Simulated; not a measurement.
# ReB2, a composed functional: a self-consistent calculation at fixed positions

Program: an electronic-structure code (development build), plane waves with its own PAW datasets. The cell is a known structure type with other elements put in, at an estimated volume. It was generated, and needn't be a real material.

## Input

Lengths are in Å, energies in eV and positions fractional. Keys for the starting density, mixing and convergence are left out.

```yaml
crystal:
  lattice:
    - [3.033949, 0.0, 0.0]
    - [-1.516974, 2.627478, 0.0]
    - [0.0, 0.0, 3.464701]
  atoms:
    - { symbol: Re, position: [0.0, 0.0, 0.0] }
    - { symbol: B, position: [0.3333, 0.6667, 0.5] }
    - { symbol: B, position: [0.6666, 0.3333, 0.5] }
kpoints:
  mp_grid: { grid: [7, 7, 5], shift: [0.0, 0.0, 0.0] }
magnetization:
  spin_polarized: false
scf:
  occupations: { method: fermi_dirac }
  lower_state_search: "off"
hamiltonian:
  pseudopotentials: { kind: paw }
  xc: { exchange: r2scan, correlation: pbe }
basis:
  ecutwfc: 500
```

## Result

- Free energy: -11191.1607 eV per cell, -3730.3869 eV per atom (its zero depends on the PAW datasets)
- Energy extrapolated to zero smearing: -11191.1423 eV per cell
- Valence electrons: 21
- k-points at the start of the run: 48
- Spin: not polarised

Electrons near each atom are the smooth valence density's integral over a sphere (radii in Å: Re 1.40, B 1.15). The spheres may overlap, only waves up to 11 Å⁻¹ are summed, and the values aren't ionic charges.

| Atom | Electrons |
|---|---|
| Re 1 | 13.78 |
| B 2 | 3.41 |
| B 3 | 3.41 |

Long-wave Fourier components of the smooth valence density, as its integral over the cell times exp(-iG·r), in electrons:

| h k l | d, Å | Re | Im |
|---|---|---|---|
| 0 0 1 | 3.465 | 6.05 | 0.00 |
| 0 1 0 | 2.627 | 5.95 | 0.00 |
| 1 -1 0 | 2.627 | 5.95 | 0.00 |
| 1 0 0 | 2.627 | 5.95 | 0.00 |
| 0 1 1 | 2.094 | 5.54 | 0.00 |
| 0 1 -1 | 2.094 | 5.54 | 0.00 |
| 1 -1 1 | 2.094 | 5.54 | 0.00 |
| 1 -1 -1 | 2.094 | 5.54 | 0.00 |
| 1 0 1 | 2.094 | 5.54 | 0.00 |
| 1 0 -1 | 2.094 | 5.54 | 0.00 |
| 0 0 2 | 1.732 | 3.84 | 0.00 |
| 1 1 0 | 1.517 | 2.47 | 0.00 |
| 1 -2 0 | 1.517 | 2.47 | 0.00 |
| 2 -1 0 | 1.517 | 2.47 | 0.00 |

This state isn't known to be the ground state.
